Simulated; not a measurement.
# CoN2C2S2, PBE +U: a self-consistent calculation at fixed positions

Program: an electronic-structure code (development build), plane waves with its own PAW datasets. The cell is strained, with displaced atoms. It was generated, and needn't be a real material.

## Input

Lengths are in Å, energies in eV and positions fractional. Keys for the starting density, mixing and convergence are left out.

```yaml
crystal:
  lattice:
    - [0.002117, 3.682674, 0.009717]
    - [5.282263, -1.838308, -0.014919]
    - [1.741462, -0.014438, -5.859675]
  atoms:
    - { symbol: Co, position: [0.998087, 0.00253, 0.994916], spin: 3.0 }
    - { symbol: "N", position: [0.858757, 0.717401, 0.831474] }
    - { symbol: "N", position: [0.138793, 0.275334, 0.169998] }
    - { symbol: C, position: [0.762778, 0.521504, 0.784028] }
    - { symbol: C, position: [0.236366, 0.474455, 0.217321] }
    - { symbol: S, position: [0.625396, 0.243797, 0.740452] }
    - { symbol: S, position: [0.381323, 0.757883, 0.259509] }
kpoints:
  mp_grid: { grid: [5, 4, 3], shift: [0.0, 0.0, 0.5] }
magnetization:
  spin_polarized: true
scf:
  occupations: { method: cold, width: 0.0115 }
hamiltonian:
  pseudopotentials: { kind: paw }
  xc: pbe
  hubbard:
    projectors: all-electron-ortho-atomic
    sites:
      - { species: Co, l: d, u_eff: 1.98 }
      - { species: "N", l: p, u_eff: 0.0 }
    v: [{ species: [Co, "N"], l: [d, p], v: 0.75, r_cut: 2.432 }]
basis:
  ecutwfc: 420
```

## Result

- Free energy: -8197.4241 eV per cell, -1171.0606 eV per atom (its zero depends on the PAW datasets)
- Energy extrapolated to zero smearing: -8197.4241 eV per cell
- Valence electrons: 47
- k-points at the start of the run: 31
- Spin: collinear
- Total spin moment of the cell: about 3.0 μB

Electrons near each atom are the smooth valence density's integral over a sphere (radii in Å: Co 1.39, N 1.02, C 1.06, S 1.32). The spheres may overlap, only waves up to 11 Å⁻¹ are summed, and the values aren't ionic charges. The spin moments are the program's own, from other spheres that don't overlap.

| Atom | Electrons | Spin moment, μB |
|---|---|---|
| Co 1 | 16.40 | 2.36 |
| N 2 | 5.39 | 0.04 |
| N 3 | 5.35 | 0.04 |
| C 4 | 5.05 | 0.00 |
| C 5 | 4.94 | 0.00 |
| S 6 | 5.87 | 0.04 |
| S 7 | 5.80 | 0.04 |

Long-wave Fourier components of the smooth valence density, as the integral over the cell of the density times exp(-iG·r), in electrons:

| h k l | d, Å | Re | Im |
|---|---|---|---|
| 0 0 1 | 5.856 | 20.6 | 0.46 |
| 0 1 0 | 5.061 | 7.43 | -0.35 |
| 0 1 1 | 4.525 | 12.6 | 0.02 |
| 1 0 0 | 3.464 | 13.9 | 0.31 |
| 1 -1 0 | 3.458 | 13.8 | 0.35 |
| 0 1 -1 | 3.380 | 12.3 | -0.44 |
| 1 -1 -1 | 3.122 | 2.16 | 0.06 |
| 1 0 1 | 3.111 | 2.11 | 0.64 |
| 0 0 2 | 2.928 | 0.04 | 0.86 |
| 0 1 2 | 2.924 | 10.3 | 0.54 |
| 1 0 -1 | 2.867 | 26.2 | -0.20 |
| 1 -1 1 | 2.852 | 26.0 | 0.49 |
| 0 2 1 | 2.612 | 13.2 | 0.00 |
| 0 2 0 | 2.531 | 5.47 | -0.49 |

This state isn't known to be the ground state.
